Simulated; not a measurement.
# F6Si2, PBE: a self-consistent calculation at fixed positions

Program: an electronic-structure code (development build), plane waves with its own PAW datasets. The cell is a known structure type with other elements put in, at an estimated volume. It was generated, and needn't be a real material.

## Input

Lengths are in Å, energies in eV and positions fractional. Keys for the starting density, mixing and convergence are left out.

```yaml
crystal:
  lattice:
    - [2.539532, 4.379579, 0.0]
    - [2.539532, -4.379579, 0.0]
    - [1.822879, 0.0, -5.451813]
  atoms:
    - { symbol: F, position: [0.7416, 0.7416, 0.7428] }
    - { symbol: F, position: [0.2584, 0.2584, 0.2572] }
    - { symbol: F, position: [0.42083, 0.10837, 0.7701] }
    - { symbol: F, position: [0.89163, 0.57917, 0.2299] }
    - { symbol: F, position: [0.57917, 0.89163, 0.2299] }
    - { symbol: F, position: [0.10837, 0.42083, 0.7701] }
    - { symbol: Si, position: [0.4523, 0.4523, 0.6622] }
    - { symbol: Si, position: [0.5477, 0.5477, 0.3378] }
kpoints:
  mp_grid: { grid: [4, 4, 4], shift: [0.5, 0.5, 0.0] }
magnetization:
  spin_polarized: false
scf:
  occupations: { method: fermi_dirac }
  lower_state_search: "off"
hamiltonian:
  pseudopotentials: { kind: paw }
  xc: pbe
basis:
  ecutwfc: 420
```

## Result

- Free energy: -6123.8201 eV per cell, -765.4775 eV per atom (its zero depends on the PAW datasets)
- Energy extrapolated to zero smearing: -6123.8201 eV per cell
- Valence electrons: 50
- k-points at the start of the run: 22
- Spin: not polarised

Electrons near each atom are the smooth valence density's integral over a sphere (radii in Å: F 0.96, Si 1.40). The spheres may overlap, only waves up to 11 Å⁻¹ are summed, and the values aren't ionic charges.

| Atom | Electrons |
|---|---|
| F 1 | 6.73 |
| F 2 | 6.73 |
| F 3 | 6.73 |
| F 4 | 6.73 |
| F 5 | 6.73 |
| F 6 | 6.73 |
| Si 7 | 6.26 |
| Si 8 | 6.26 |

Long-wave Fourier components of the smooth valence density, as its integral over the cell times exp(-iG·r), in electrons:

| h k l | d, Å | Re | Im |
|---|---|---|---|
| 0 0 1 | 5.452 | 0.05 | 0.00 |
| 1 -1 0 | 4.380 | 6.73 | 0.00 |
| 0 1 0 | 4.221 | -5.41 | 0.00 |
| 1 0 0 | 4.221 | -5.41 | 0.00 |
| 0 1 1 | 3.904 | 3.69 | 0.00 |
| 1 0 1 | 3.904 | 3.69 | 0.00 |
| 1 -1 1 | 3.414 | -3.25 | 0.00 |
| 1 -1 -1 | 3.414 | -3.25 | 0.00 |
| 0 1 -1 | 2.963 | -0.39 | 0.00 |
| 1 0 -1 | 2.963 | -0.39 | 0.00 |
| 0 0 2 | 2.726 | -30.4 | 0.00 |
| 0 1 2 | 2.650 | 5.08 | 0.00 |
| 1 0 2 | 2.650 | 5.08 | 0.00 |
| 1 1 1 | 2.518 | -5.70 | 0.00 |

This state isn't known to be the ground state.
